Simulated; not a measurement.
# Ag2P2Eu2, PBE: a self-consistent calculation at fixed positions

Program: an electronic-structure code (development build), plane waves with its own PAW datasets. The cell is strained, with displaced atoms. It was generated, and needn't be a real material.

## Input

Lengths are in Å, energies in eV and positions fractional. Keys for the starting density, mixing and convergence are left out.

```yaml
crystal:
  lattice:
    - [2.108826, 3.759563, 0.054347]
    - [-2.198084, 3.811096, 0.039419]
    - [0.027366, 0.099243, 8.015958]
  atoms:
    - { symbol: Ag, position: [0.380875, 0.290725, 0.716287] }
    - { symbol: Ag, position: [0.712145, 0.708626, 0.256647] }
    - { symbol: P, position: [0.334027, 0.313787, 0.272774] }
    - { symbol: P, position: [0.58168, 0.738289, 0.721194] }
    - { symbol: Eu, position: [0.955299, 0.949517, 0.994759] }
    - { symbol: Eu, position: [0.960782, 0.009421, 0.491637] }
kpoints:
  mp_grid: { grid: [5, 5, 3], shift: [0.0, 0.0, 0.0] }
magnetization:
  spin_polarized: true
scf:
  occupations: { method: gaussian, width: 0.2139 }
hamiltonian:
  pseudopotentials: { kind: paw }
  xc: pbe
basis:
  ecutwfc: 420
```

## Result

- Free energy: -34228.2885 eV per cell, -5704.7147 eV per atom (its zero depends on the PAW datasets)
- Energy extrapolated to zero smearing: -34228.2487 eV per cell
- Valence electrons: 82
- k-points at the start of the run: 38
- Spin: collinear
- Total spin moment of the cell: about 14.0 μB

Electrons near each atom are the smooth valence density's integral over a sphere (radii in Å: Ag 1.40, P 1.39, Eu 1.40). The spheres may overlap, only waves up to 11 Å⁻¹ are summed, and the values aren't ionic charges. The spin moments are the program's own, from other spheres that don't overlap.

| Atom | Electrons | Spin moment, μB |
|---|---|---|
| Ag 1 | 18.44 | 0.00 |
| Ag 2 | 18.41 | 0.00 |
| P 3 | 4.74 | -0.05 |
| P 4 | 4.88 | -0.04 |
| Eu 5 | 14.81 | 6.72 |
| Eu 6 | 14.90 | 6.63 |

Long-wave Fourier components of the smooth valence density, as its integral over the cell times exp(-iG·r), in electrons:

| h k l | d, Å | Re | Im |
|---|---|---|---|
| 0 0 1 | 8.014 | -5.94 | -0.70 |
| 0 0 2 | 4.007 | -10.1 | -3.05 |
| 1 1 0 | 3.784 | -1.49 | 14.3 |
| 0 1 0 | 3.781 | 13.9 | 3.15 |
| 1 0 0 | 3.705 | 4.48 | 9.18 |
| 1 1 1 | 3.455 | -13.9 | 7.82 |
| 0 1 1 | 3.428 | 22.2 | 6.82 |
| 0 1 -1 | 3.412 | -21.1 | 5.49 |
| 1 1 -1 | 3.389 | 15.0 | -3.91 |
| 1 0 1 | 3.387 | 22.0 | -5.76 |
| 1 0 -1 | 3.339 | -16.5 | 9.35 |
| 1 1 2 | 2.786 | 36.8 | 5.85 |
| 0 1 2 | 2.759 | 18.9 | 3.59 |
| 1 0 2 | 2.746 | 25.6 | 6.07 |

This state isn't known to be the ground state.
